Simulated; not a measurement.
# CrCaF6, r2SCAN +U: a self-consistent calculation at fixed positions

Program: an electronic-structure code (development build), plane waves with its own PAW datasets. The cell is strained, with displaced atoms. It was generated, and needn't be a real material.

## Input

Lengths are in Å, energies in eV and positions fractional. Keys for the starting density, mixing and convergence are left out.

```yaml
crystal:
  lattice:
    - [2.704239, 4.678439, 0.002373]
    - [-2.713595, 4.683841, 0.007592]
    - [-0.001496, -3.115673, 4.782487]
  atoms:
    - { symbol: Cr, position: [0.005689, 0.993477, 0.957577] }
    - { symbol: Ca, position: [0.485607, 0.538769, 0.48262] }
    - { symbol: F, position: [0.211467, 0.59647, 0.753477] }
    - { symbol: F, position: [0.942067, 0.21939, 0.799276] }
    - { symbol: F, position: [0.627412, 0.955482, 0.786934] }
    - { symbol: F, position: [0.782292, 0.349954, 0.205487] }
    - { symbol: F, position: [0.115966, 0.7985, 0.273284] }
    - { symbol: F, position: [0.377069, 0.095267, 0.265221] }
kpoints:
  mp_grid: { grid: [4, 4, 4], shift: [0.5, 0.5, 0.5] }
magnetization:
  spin_polarized: true
scf:
  occupations: { method: fermi_dirac, width: 0.0691 }
hamiltonian:
  pseudopotentials: { kind: paw }
  xc: r2scan
  hubbard:
    projectors: all-electron-ortho-atomic
    sites: [{ species: Cr, l: d, u: 6.8, j: 0.75 }]
basis:
  ecutwfc: 500
```

## Result

- Free energy: -10065.9204 eV per cell, -1258.2400 eV per atom (its zero depends on the PAW datasets)
- Energy extrapolated to zero smearing: -10065.9204 eV per cell
- Valence electrons: 66
- k-points at the start of the run: 32
- Spin: collinear
- Total spin moment of the cell: about 2.0 μB

Electrons near each atom are the smooth valence density's integral over a sphere (radii in Å: Cr 1.40, Ca 1.40, F 0.96). The spheres may overlap, only waves up to 11 Å⁻¹ are summed, and the values aren't ionic charges. The spin moments are the program's own, from other spheres that don't overlap.

| Atom | Electrons | Spin moment, μB |
|---|---|---|
| Cr 1 | 14.24 | 1.60 |
| Ca 2 | 8.58 | 0.00 |
| F 3 | 6.70 | -0.03 |
| F 4 | 6.79 | -0.02 |
| F 5 | 6.73 | -0.02 |
| F 6 | 6.71 | -0.03 |
| F 7 | 6.74 | -0.02 |
| F 8 | 6.69 | -0.02 |

Eigenvalues of the Hubbard occupation matrices (spin up; spin down):

- Cr 1 3d: 0.27 0.32 0.34 0.97 0.97; 0.08 0.10 0.15 0.27 0.27

Long-wave Fourier components of the smooth valence density, as its integral over the cell times exp(-iG·r), in electrons:

| h k l | d, Å | Re | Im |
|---|---|---|---|
| 0 0 1 | 4.786 | 7.18 | 1.73 |
| 0 1 0 | 4.465 | 9.42 | -1.30 |
| 1 0 0 | 4.453 | 8.14 | -2.89 |
| 1 1 -1 | 4.448 | 10.7 | -0.14 |
| 1 1 0 | 3.925 | 20.3 | 0.23 |
| 1 0 -1 | 3.925 | 20.3 | -0.28 |
| 0 1 -1 | 3.923 | 18.0 | -6.29 |
| 0 1 1 | 2.855 | 11.9 | -2.33 |
| 1 0 1 | 2.849 | 11.9 | 7.98 |
| 1 1 -2 | 2.845 | 11.7 | -6.56 |
| 1 -1 0 | 2.709 | -1.86 | 2.18 |
| 1 2 -1 | 2.707 | -2.13 | -4.41 |
| 2 1 -1 | 2.702 | 0.72 | -2.91 |
| 1 1 1 | 2.450 | -1.32 | -1.91 |

This state isn't known to be the ground state.
